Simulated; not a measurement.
# Tm2SO2, PBE: a self-consistent calculation at fixed positions

Program: an electronic-structure code (development build), plane waves with its own PAW datasets. The cell is disordered. It was generated, and needn't be a real material.

## Input

Lengths are in Å, energies in eV and positions fractional. Keys for the starting density, mixing and convergence are left out.

```yaml
crystal:
  lattice:
    - [4.49364, 0.542068, -0.317733]
    - [-0.416644, 4.198936, -1.069314]
    - [-0.866812, -0.59566, 4.415932]
  atoms:
    - { symbol: Tm, position: [0.928514, 0.809214, 0.118731] }
    - { symbol: Tm, position: [0.394742, 0.264106, 0.017965] }
    - { symbol: S, position: [0.516537, 0.87523, 0.452383] }
    - { symbol: O, position: [0.695992, 0.314867, 0.665687] }
    - { symbol: O, position: [0.099437, 0.566384, 0.542054] }
kpoints:
  mp_grid: { grid: [4, 5, 5], shift: [0.0, 0.0, 0.0] }
magnetization:
  spin_polarized: false
scf:
  occupations: { method: fermi_dirac }
  lower_state_search: "off"
hamiltonian:
  pseudopotentials: { kind: paw }
  xc: pbe
basis:
  ecutwfc: 420
```

## Result

- Free energy: -27860.6564 eV per cell, -5572.1313 eV per atom (its zero depends on the PAW datasets)
- Energy extrapolated to zero smearing: -27860.3162 eV per cell
- Valence electrons: 64
- k-points at the start of the run: 51
- Spin: not polarised

Electrons near each atom are the smooth valence density's integral over a sphere (radii in Å: Tm 1.40, S 1.32, O 0.95). The spheres may overlap, only waves up to 11 Å⁻¹ are summed, and the values aren't ionic charges.

| Atom | Electrons |
|---|---|
| Tm 1 | 21.00 |
| Tm 2 | 20.95 |
| S 3 | 5.57 |
| O 4 | 5.55 |
| O 5 | 5.45 |

Long-wave Fourier components of the smooth valence density, as the integral over the cell of the density times exp(-iG·r), in electrons:

| h k l | d, Å | Re | Im |
|---|---|---|---|
| 1 0 0 | 4.356 | 0.57 | -1.15 |
| 0 0 1 | 4.090 | 20.1 | -9.80 |
| 0 1 0 | 4.074 | 0.82 | -0.95 |
| 0 1 -1 | 3.582 | -6.87 | 0.49 |
| 1 0 -1 | 3.506 | -2.82 | 3.52 |
| 1 -1 0 | 3.074 | 13.2 | -22.7 |
| 1 1 -1 | 3.062 | -18.6 | 17.4 |
| 1 1 0 | 2.886 | -9.38 | 30.2 |
| 1 0 1 | 2.639 | -1.87 | -11.4 |
| 1 -1 1 | 2.543 | 18.2 | -29.6 |
| 0 1 1 | 2.484 | 15.9 | -11.2 |
| 1 -1 -1 | 2.380 | 27.3 | -6.47 |
| 2 0 -1 | 2.191 | -2.52 | 31.8 |
| 2 0 0 | 2.178 | 10.5 | 16.8 |

This state isn't known to be the ground state. Spin polarisation was switched off, and a magnetic state may lie much lower.
